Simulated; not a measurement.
# YOs2Si2Mg2In2, PBEsol +U: a self-consistent calculation at fixed positions

Program: an electronic-structure code (development build), plane waves with its own PAW datasets. The cell is a stack of two films. It was generated, and needn't be a real material.

## Input

Lengths are in Å, energies in eV and positions fractional. Keys for the starting density, mixing and convergence are left out.

```yaml
crystal:
  lattice:
    - [4.435052, -0.030625, -0.011795]
    - [0.029964, -4.267309, 0.012956]
    - [-0.027747, -0.03115, 10.452258]
  atoms:
    - { symbol: "Y", position: [0.831246, 0.894123, 0.041541] }
    - { symbol: Os, position: [0.309229, 0.852587, 0.254384] }
    - { symbol: Os, position: [0.735639, 0.363837, 0.25783] }
    - { symbol: Si, position: [0.318357, 0.381147, 0.158106] }
    - { symbol: Si, position: [0.784363, 0.804232, 0.382283] }
    - { symbol: Mg, position: [0.74653, 0.829187, 0.620057] }
    - { symbol: Mg, position: [0.144547, 0.741974, 0.854062] }
    - { symbol: In, position: [0.719265, 0.267487, 0.856987] }
    - { symbol: In, position: [0.291843, 0.224447, 0.594976] }
kpoints:
  mp_grid: { grid: [4, 4, 2], shift: [0.0, 0.0, 0.5] }
magnetization:
  spin_polarized: false
scf:
  occupations: { method: fermi_dirac }
  lower_state_search: "off"
hamiltonian:
  pseudopotentials: { kind: paw }
  xc: pbesol
  hubbard:
    projectors: all-electron-ortho-atomic
    sites: [{ species: Os, l: d, u_eff: 3.02 }]
basis:
  ecutwfc: 420
```

## Result

- Free energy: -42405.7147 eV per cell, -4711.7461 eV per atom (its zero depends on the PAW datasets)
- Energy extrapolated to zero smearing: -42405.6291 eV per cell
- Valence electrons: 97
- k-points at the start of the run: 16
- Spin: not polarised

Electrons near each atom are the smooth valence density's integral over a sphere (radii in Å: Y 1.40, Os 1.40, Si 1.40, Mg 1.40, In 1.40). The spheres may overlap, only waves up to 11 Å⁻¹ are summed, and the values aren't ionic charges.

| Atom | Electrons |
|---|---|
| Y 1 | 9.07 |
| Os 2 | 14.99 |
| Os 3 | 15.13 |
| Si 4 | 4.17 |
| Si 5 | 3.53 |
| Mg 6 | 9.02 |
| Mg 7 | 9.06 |
| In 8 | 11.65 |
| In 9 | 11.38 |

Eigenvalues of the Hubbard occupation matrices (for one spin):

- Os 2 5d: 0.62 0.69 0.76 0.78 0.81
- Os 3 5d: 0.63 0.73 0.74 0.77 0.82

Long-wave Fourier components of the smooth valence density, as its integral over the cell times exp(-iG·r), in electrons:

| h k l | d, Å | Re | Im |
|---|---|---|---|
| 0 0 1 | 10.452 | 4.30 | -7.86 |
| 0 0 2 | 5.226 | -20.2 | -1.65 |
| 1 0 0 | 4.435 | -1.93 | 9.44 |
| 0 1 0 | 4.267 | 8.16 | 1.69 |
| 1 0 -1 | 4.090 | 7.27 | 0.98 |
| 1 0 1 | 4.074 | 6.24 | 12.8 |
| 0 1 1 | 3.959 | 2.37 | 6.15 |
| 0 1 -1 | 3.942 | -3.70 | 1.37 |
| 0 0 3 | 3.484 | -2.03 | 35.7 |
| 1 0 -2 | 3.390 | 8.74 | -2.45 |
| 1 0 2 | 3.372 | 3.06 | 5.94 |
| 0 1 2 | 3.315 | 5.82 | -6.75 |
| 0 1 -2 | 3.295 | 6.14 | 7.68 |
| 1 1 0 | 3.096 | 9.55 | 2.98 |

This state isn't known to be the ground state.
